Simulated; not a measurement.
# Zn2Li2, r2SCAN: a self-consistent calculation at fixed positions

Program: an electronic-structure code (development build), plane waves with its own PAW datasets. The cell matches entry 1522318 of the Crystallography Open Database, at 0.984 times its volume per atom.

## Input

Lengths are in Å, energies in eV and positions fractional. Keys for the starting density, mixing and convergence are left out.

```yaml
crystal:
  lattice:
    - [0.0, 3.100226, 3.100226]
    - [3.100226, 0.0, 3.100226]
    - [3.100226, 3.100226, 0.0]
  atoms:
    - { symbol: Zn, position: [0.5, 0.5, 0.5] }
    - { symbol: Zn, position: [0.75, 0.75, 0.75] }
    - { symbol: Li, position: [0.0, 0.0, 0.0] }
    - { symbol: Li, position: [0.25, 0.25, 0.25] }
kpoints:
  mp_grid: { grid: [5, 5, 5], shift: [0.0, 0.0, 0.0] }
magnetization:
  spin_polarized: false
scf:
  occupations: { method: gaussian, width: 0.0362 }
  lower_state_search: "off"
hamiltonian:
  pseudopotentials: { kind: paw }
  xc: r2scan
basis:
  ecutwfc: 500
```

## Result

- Free energy: -7062.4006 eV per cell, -1765.6001 eV per atom (its zero depends on the PAW datasets)
- Energy extrapolated to zero smearing: -7062.3986 eV per cell
- Valence electrons: 30
- k-points at the start of the run: 10
- Spin: not polarised

Electrons near each atom are the smooth valence density's integral over a sphere (radii in Å: Zn 1.40, Li 1.40). The spheres may overlap, only waves up to 11 Å⁻¹ are summed, and the values aren't ionic charges.

| Atom | Electrons |
|---|---|
| Zn 1 | 11.22 |
| Zn 2 | 11.22 |
| Li 3 | 2.73 |
| Li 4 | 2.73 |

Long-wave Fourier components of the smooth valence density, as its integral over the cell times exp(-iG·r), in electrons:

| h k l | d, Å | Re | Im |
|---|---|---|---|
| 0 1 0 | 3.580 | -7.20 | 7.20 |
| 1 0 0 | 3.580 | -7.20 | 7.20 |
| 0 0 1 | 3.580 | -7.20 | 7.20 |
| 1 1 1 | 3.580 | -7.20 | -7.20 |
| 1 -1 0 | 2.192 | 16.8 | 0.00 |
| 0 1 -1 | 2.192 | 16.8 | 0.00 |
| 1 0 -1 | 2.192 | 16.8 | 0.00 |
| 1 2 1 | 2.192 | 16.8 | 0.00 |
| 2 1 1 | 2.192 | 16.8 | 0.00 |
| 1 1 2 | 2.192 | 16.8 | 0.00 |
| 1 -1 1 | 1.869 | -4.56 | 4.56 |
| 1 -1 -1 | 1.869 | -4.56 | -4.56 |
| 2 2 1 | 1.869 | -4.56 | 4.56 |
| 0 1 2 | 1.869 | -4.56 | -4.56 |

This state isn't known to be the ground state.
